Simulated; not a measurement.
# HgC4S6, a composed functional: a self-consistent calculation at fixed positions

Program: an electronic-structure code (development build), plane waves with its own PAW datasets. The cell is a known structure type with other elements put in, then strained and with its atoms displaced. It was generated, and needn't be a real material.

## Input

Lengths are in Å, energies in eV and positions fractional. Keys for the starting density, mixing and convergence are left out.

```yaml
crystal:
  lattice:
    - [5.601, 0.023306, 0.095825]
    - [-1.885847, 6.148611, -0.045354]
    - [-2.294157, -2.648977, 6.276366]
  atoms:
    - { symbol: Hg, position: [0.006584, 0.010784, 0.003296] }
    - { symbol: C, position: [0.216862, 0.14096, 0.812761] }
    - { symbol: C, position: [0.803096, 0.868107, 0.192488] }
    - { symbol: S, position: [0.396475, 0.003967, 0.736315] }
    - { symbol: S, position: [0.621561, 0.98347, 0.261648] }
    - { symbol: C, position: [0.185005, 0.322585, 0.726226] }
    - { symbol: C, position: [0.787186, 0.658988, 0.245103] }
    - { symbol: S, position: [0.32079, 0.416948, 0.611413] }
    - { symbol: S, position: [0.665748, 0.584746, 0.375496] }
    - { symbol: S, position: [0.044002, 0.453024, 0.782763] }
    - { symbol: S, position: [0.961804, 0.540393, 0.213833] }
kpoints:
  mp_grid: { grid: [4, 3, 3], shift: [0.0, 0.5, 0.0] }
magnetization:
  spin_polarized: false
scf:
  occupations: { method: cold, width: 0.0271 }
  lower_state_search: "off"
hamiltonian:
  pseudopotentials: { kind: paw }
  xc: { exchange: { pbe: 0.35, rpbe: 0.65 }, correlation: pbe }
basis:
  ecutwfc: 420
```

## Result

- Free energy: -20239.7624 eV per cell, -1839.9784 eV per atom (its zero depends on the PAW datasets)
- Energy extrapolated to zero smearing: -20239.7620 eV per cell
- Valence electrons: 72
- k-points at the start of the run: 19
- Spin: not polarised

Electrons near each atom are the smooth valence density's integral over a sphere (radii in Å: Hg 1.40, C 1.06, S 1.32). The spheres may overlap, only waves up to 11 Å⁻¹ are summed, and the values aren't ionic charges.

| Atom | Electrons |
|---|---|
| Hg 1 | 18.57 |
| C 2 | 4.15 |
| C 3 | 4.35 |
| S 4 | 5.56 |
| S 5 | 5.77 |
| C 6 | 5.50 |
| C 7 | 5.39 |
| S 8 | 6.19 |
| S 9 | 6.18 |
| S 10 | 6.27 |
| S 11 | 6.08 |

Long-wave Fourier components of the smooth valence density, as its integral over the cell times exp(-iG·r), in electrons:

| h k l | d, Å | Re | Im |
|---|---|---|---|
| 0 0 1 | 6.309 | 13.9 | -0.75 |
| 0 1 0 | 5.675 | 10.5 | -1.27 |
| 0 1 -1 | 5.382 | 5.41 | -0.81 |
| 1 0 -1 | 4.988 | -2.59 | 0.27 |
| 1 0 0 | 4.881 | 17.8 | -0.56 |
| 1 -1 0 | 4.772 | 19.9 | 1.56 |
| 1 -1 -1 | 3.960 | 14.2 | 0.84 |
| 1 -1 1 | 3.669 | 7.93 | -1.55 |
| 0 1 1 | 3.584 | 30.9 | -0.54 |
| 1 1 -1 | 3.564 | 9.94 | -0.67 |
| 0 1 -2 | 3.367 | 13.0 | -1.18 |
| 1 0 -2 | 3.358 | 12.5 | -0.11 |
| 1 0 1 | 3.261 | 35.4 | -0.15 |
| 0 0 2 | 3.155 | -5.54 | -1.43 |

This state isn't known to be the ground state.
